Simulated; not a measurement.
# Er4Ni4, PBE: a self-consistent calculation at fixed positions

Program: an electronic-structure code (development build), plane waves with its own PAW datasets. The cell is strained, with displaced atoms. It was generated, and needn't be a real material.

## Input

Lengths are in Å, energies in eV and positions fractional. Keys for the starting density, mixing and convergence are left out.

```yaml
crystal:
  lattice:
    - [7.011854, 0.010311, -0.261264]
    - [0.006078, 3.972053, 0.092023]
    - [-0.202208, 0.120836, 5.364244]
  atoms:
    - { symbol: Er, position: [0.170718, 0.214604, 0.160785] }
    - { symbol: Er, position: [0.301942, 0.737588, 0.64333] }
    - { symbol: Er, position: [0.690298, 0.279955, 0.340216] }
    - { symbol: Er, position: [0.809436, 0.781809, 0.868918] }
    - { symbol: Ni, position: [0.018465, 0.211557, 0.614744] }
    - { symbol: Ni, position: [0.466546, 0.761424, 0.102998] }
    - { symbol: Ni, position: [0.518872, 0.272828, 0.88954] }
    - { symbol: Ni, position: [0.980869, 0.756867, 0.372102] }
kpoints:
  mp_grid: { grid: [3, 5, 4], shift: [0.0, 0.0, 0.5] }
magnetization:
  spin_polarized: false
scf:
  occupations: { method: fermi_dirac }
  lower_state_search: "off"
hamiltonian:
  pseudopotentials: { kind: paw }
  xc: pbe
basis:
  ecutwfc: 420
```

## Result

- Free energy: -71704.8251 eV per cell, -8963.1031 eV per atom (its zero depends on the PAW datasets)
- Energy extrapolated to zero smearing: -71703.6937 eV per cell
- Valence electrons: 160
- k-points at the start of the run: 30
- Spin: not polarised

Electrons near each atom are the smooth valence density's integral over a sphere (radii in Å: Er 1.40, Ni 1.38). The spheres may overlap, only waves up to 11 Å⁻¹ are summed, and the values aren't ionic charges.

| Atom | Electrons |
|---|---|
| Er 1 | 20.18 |
| Er 2 | 20.22 |
| Er 3 | 20.18 |
| Er 4 | 20.13 |
| Ni 5 | 17.86 |
| Ni 6 | 17.82 |
| Ni 7 | 17.81 |
| Ni 8 | 17.93 |

Long-wave Fourier components of the smooth valence density, as its integral over the cell times exp(-iG·r), in electrons:

| h k l | d, Å | Re | Im |
|---|---|---|---|
| 1 0 0 | 6.997 | 3.38 | -0.75 |
| 0 0 1 | 5.349 | 3.01 | -3.66 |
| 1 0 -1 | 4.412 | -32.1 | 6.45 |
| 1 0 1 | 4.104 | -29.4 | 0.30 |
| 0 1 0 | 3.969 | 5.85 | 0.88 |
| 2 0 0 | 3.498 | 11.3 | -1.12 |
| 1 1 0 | 3.461 | 12.2 | -3.10 |
| 1 -1 0 | 3.444 | 6.65 | -1.95 |
| 0 1 1 | 3.260 | -9.13 | 2.61 |
| 0 1 -1 | 3.120 | 13.3 | 1.11 |
| 2 0 -1 | 3.034 | 25.7 | 3.19 |
| 1 -1 -1 | 3.002 | 31.6 | -1.90 |
| 1 1 1 | 2.909 | -32.9 | 3.36 |
| 1 1 -1 | 2.902 | -19.8 | -1.18 |

This state isn't known to be the ground state.
